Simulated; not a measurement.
# ThGa2, a composed functional: a self-consistent calculation at fixed positions

Program: an electronic-structure code (development build), plane waves with its own PAW datasets. The cell is a known structure type with other elements put in, then strained and with its atoms displaced. It was generated, and needn't be a real material.

## Input

Lengths are in Å, energies in eV and positions fractional. Keys for the starting density, mixing and convergence are left out.

```yaml
crystal:
  lattice:
    - [4.355442, -0.000244, -0.00031]
    - [-2.177932, 3.771598, 0.000258]
    - [-0.000306, 0.000117, 4.301259]
  atoms:
    - { symbol: Th, position: [0.02204, 0.003915, 0.016125] }
    - { symbol: Ga, position: [0.341293, 0.658298, 0.48738] }
    - { symbol: Ga, position: [0.690877, 0.37324, 0.513429] }
kpoints:
  mp_grid: { grid: [3, 3, 3], shift: [0, 0, 0] }
magnetization:
  spin_polarized: false
scf:
  occupations: { method: fermi_dirac, width: 0.1254 }
hamiltonian:
  pseudopotentials: { kind: paw }
  xc: { preset: r2scan0, exx: 0.095 }
basis:
  ecutwfc: 500
```

## Result

The hybrid ran on the mesh above. Its free energy and density were then corrected to a 5×5×4 mesh, by adding the change that an r2SCAN run showed between the two meshes.

- Free energy: -20824.9813 eV per cell, -6941.6604 eV per atom (its zero depends on the PAW datasets)
- Valence electrons: 38
- k-points at the start of the run: 14
- Spin: not polarised

Electrons near each atom are the smooth valence density's integral over a sphere (radii in Å: Th 1.40, Ga 1.40). The spheres may overlap, only waves up to 11 Å⁻¹ are summed, and the values aren't ionic charges.

| Atom | Electrons |
|---|---|
| Th 1 | 8.37 |
| Ga 2 | 12.23 |
| Ga 3 | 12.23 |

Long-wave Fourier components of the smooth valence density, as its integral over the cell times exp(-iG·r), in electrons:

| h k l | d, Å | Re | Im |
|---|---|---|---|
| 0 0 1 | 4.301 | -14.8 | -0.62 |
| 1 -1 0 | 3.772 | -2.94 | -0.62 |
| 1 0 0 | 3.772 | -3.83 | 0.18 |
| 0 1 0 | 3.772 | -7.23 | 1.14 |
| 1 -1 -1 | 2.836 | 9.10 | -0.03 |
| 1 0 -1 | 2.836 | 12.5 | -1.03 |
| 0 1 1 | 2.836 | 15.3 | -1.64 |
| 1 -1 1 | 2.836 | 11.7 | -0.72 |
| 1 0 1 | 2.836 | 9.79 | -1.46 |
| 0 1 -1 | 2.836 | 13.0 | -0.70 |
| 2 -1 0 | 2.178 | 16.2 | -1.90 |
| 1 -2 0 | 2.178 | 15.7 | 1.25 |
| 1 1 0 | 2.177 | 15.7 | -3.12 |
| 0 0 2 | 2.151 | 15.8 | -0.36 |

This state isn't known to be the ground state.
